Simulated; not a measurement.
# La4Co4Al2C2, a composed functional +U: a self-consistent calculation at fixed positions

Program: an electronic-structure code (development build), plane waves with its own PAW datasets. The cell is strained, with displaced atoms. It was generated, and needn't be a real material.

## Input

Lengths are in Å, energies in eV and positions fractional. Keys for the starting density, mixing and convergence are left out.

```yaml
crystal:
  lattice:
    - [-2.120431, 2.934803, 4.393767]
    - [6.089905, 2.911659, 4.284432]
    - [2.103516, 3.274874, -4.630341]
  atoms:
    - { symbol: La, position: [0.842042, 0.348051, 0.797245] }
    - { symbol: La, position: [0.333521, 0.846488, 0.807921] }
    - { symbol: La, position: [0.659378, 0.1359, 0.18688] }
    - { symbol: La, position: [0.160756, 0.645689, 0.192569] }
    - { symbol: Co, position: [0.301963, 0.005831, 0.307011] }
    - { symbol: Co, position: [0.784632, 0.507215, 0.278607] }
    - { symbol: Co, position: [0.703161, 0.001792, 0.698701] }
    - { symbol: Co, position: [0.202905, 0.49204, 0.703509] }
    - { symbol: Al, position: [0.253322, 0.255367, 0.500503] }
    - { symbol: Al, position: [0.750073, 0.752962, 0.503399] }
    - { symbol: C, position: [0.990977, 0.99778, 0.003859] }
    - { symbol: C, position: [0.501899, 0.48844, 0.991616] }
kpoints:
  mp_grid: { grid: [4, 3, 4], shift: [0.5, 0.0, 0.5] }
magnetization:
  spin_polarized: false
scf:
  occupations: { method: fermi_dirac }
  lower_state_search: "off"
hamiltonian:
  pseudopotentials: { kind: paw }
  xc: { exchange: r2scan, correlation: pbe }
  hubbard:
    projectors: all-electron-ortho-atomic
    sites: [{ species: Co, l: d, u_eff: 6.17 }]
basis:
  ecutwfc: 500
```

## Result

- Free energy: -47147.4873 eV per cell, -3928.9573 eV per atom (its zero depends on the PAW datasets)
- Energy extrapolated to zero smearing: -47147.3637 eV per cell
- Valence electrons: 126
- k-points at the start of the run: 24
- Spin: not polarised

Electrons near each atom are the smooth valence density's integral over a sphere (radii in Å: La 1.40, Co 1.39, Al 1.40, C 1.06). The spheres may overlap, only waves up to 11 Å⁻¹ are summed, and the values aren't ionic charges.

| Atom | Electrons |
|---|---|
| La 1 | 8.23 |
| La 2 | 8.24 |
| La 3 | 8.25 |
| La 4 | 8.23 |
| Co 5 | 17.06 |
| Co 6 | 17.16 |
| Co 7 | 17.19 |
| Co 8 | 17.30 |
| Al 9 | 2.38 |
| Al 10 | 2.34 |
| C 11 | 3.85 |
| C 12 | 3.91 |

Eigenvalues of the Hubbard occupation matrices (for one spin):

- Co 5 3d: 0.37 0.83 0.89 0.93 0.94
- Co 6 3d: 0.44 0.83 0.87 0.91 0.93
- Co 7 3d: 0.35 0.84 0.89 0.93 0.94
- Co 8 3d: 0.65 0.82 0.82 0.85 0.90

Long-wave Fourier components of the smooth valence density, as its integral over the cell times exp(-iG·r), in electrons:

| h k l | d, Å | Re | Im |
|---|---|---|---|
| 0 1 0 | 7.386 | 0.30 | -0.66 |
| 0 0 1 | 5.288 | -3.80 | 0.20 |
| 1 1 0 | 4.919 | -5.17 | 1.09 |
| 1 0 -1 | 4.888 | -0.26 | 0.41 |
| 0 1 1 | 4.849 | -0.99 | 0.33 |
| 1 0 0 | 4.726 | -1.28 | 0.42 |
| 1 1 -1 | 4.474 | 48.9 | -1.22 |
| 0 1 -1 | 3.903 | -3.72 | 0.45 |
| 1 -1 -1 | 3.769 | 50.2 | 0.44 |
| 0 2 0 | 3.693 | 53.4 | -1.04 |
| 1 2 0 | 3.662 | 0.42 | 1.88 |
| 1 -1 0 | 3.433 | -25.9 | 0.27 |
| 0 2 1 | 3.410 | -30.7 | -1.36 |
| 1 2 -1 | 3.249 | 0.27 | -0.75 |

This state isn't known to be the ground state.
